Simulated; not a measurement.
# Fe2O4, PBE +U: a self-consistent calculation at fixed positions

Program: an electronic-structure code (development build), plane waves with its own PAW datasets. The cell is a known structure type with other elements put in, at an estimated volume. It was generated, and needn't be a real material.

## Input

Lengths are in Å, energies in eV and positions fractional. Keys for the starting density, mixing and convergence are left out.

```yaml
crystal:
  lattice:
    - [4.45260731, 0.0, 0.0]
    - [0.0, 4.45260731, 0.0]
    - [0.0, 0.0, 2.92692888]
  atoms:
    - { symbol: Fe, position: [0.0, 0.0, 0.0], spin: 4.0 }
    - { symbol: Fe, position: [0.5, 0.5, 0.5], spin: 4.0 }
    - { symbol: O, position: [0.304, 0.304, 0.0] }
    - { symbol: O, position: [0.696, 0.696, 0.0] }
    - { symbol: O, position: [0.804, 0.196, 0.5] }
    - { symbol: O, position: [0.196, 0.804, 0.5] }
kpoints:
  mp_grid: { grid: [4, 4, 6], shift: [0.0, 0.0, 0.5] }
magnetization:
  spin_polarized: true
scf:
  occupations: { method: gaussian, width: 0.0266 }
hamiltonian:
  pseudopotentials: { kind: paw }
  xc: pbe
  hubbard:
    projectors: all-electron-ortho-atomic
    sites: [{ species: Fe, l: d, u_eff: 3.78 }]
basis:
  ecutwfc: 420
```

## Result

- Free energy: -11222.6195 eV per cell, -1870.4366 eV per atom (its zero depends on the PAW datasets)
- Energy extrapolated to zero smearing: -11222.6189 eV per cell
- Valence electrons: 56
- k-points at the start of the run: 18
- Spin: collinear
- Total spin moment of the cell: about 8.0 μB

Electrons near each atom are the smooth valence density's integral over a sphere (radii in Å: Fe 1.40, O 0.95). The spheres may overlap, only waves up to 11 Å⁻¹ are summed, and the values aren't ionic charges. The spin moments are the program's own, from other spheres that don't overlap.

| Atom | Electrons | Spin moment, μB |
|---|---|---|
| Fe 1 | 16.56 | 3.41 |
| Fe 2 | 16.56 | 3.41 |
| O 3 | 5.70 | 0.10 |
| O 4 | 5.70 | 0.10 |
| O 5 | 5.70 | 0.10 |
| O 6 | 5.70 | 0.10 |

Long-wave Fourier components of the smooth valence density, as its integral over the cell times exp(-iG·r), in electrons:

| h k l | d, Å | Re | Im |
|---|---|---|---|
| 1 1 0 | 3.148 | 24.7 | 0.00 |
| 1 -1 0 | 3.148 | 24.7 | 0.00 |
| 0 1 1 | 2.446 | 14.5 | 0.00 |
| 0 1 -1 | 2.446 | 14.5 | 0.00 |
| 1 0 1 | 2.446 | 14.5 | 0.00 |
| 1 0 -1 | 2.446 | 14.5 | 0.00 |
| 0 2 0 | 2.226 | 7.63 | 0.00 |
| 2 0 0 | 2.226 | 7.63 | 0.00 |
| 1 1 1 | 2.144 | -11.8 | 0.00 |
| 1 1 -1 | 2.144 | -11.8 | 0.00 |
| 1 -1 1 | 2.144 | 11.8 | 0.00 |
| 1 -1 -1 | 2.144 | 11.8 | 0.00 |
| 1 2 0 | 1.991 | 7.11 | 0.00 |
| 1 -2 0 | 1.991 | -7.11 | 0.00 |

This state isn't known to be the ground state.
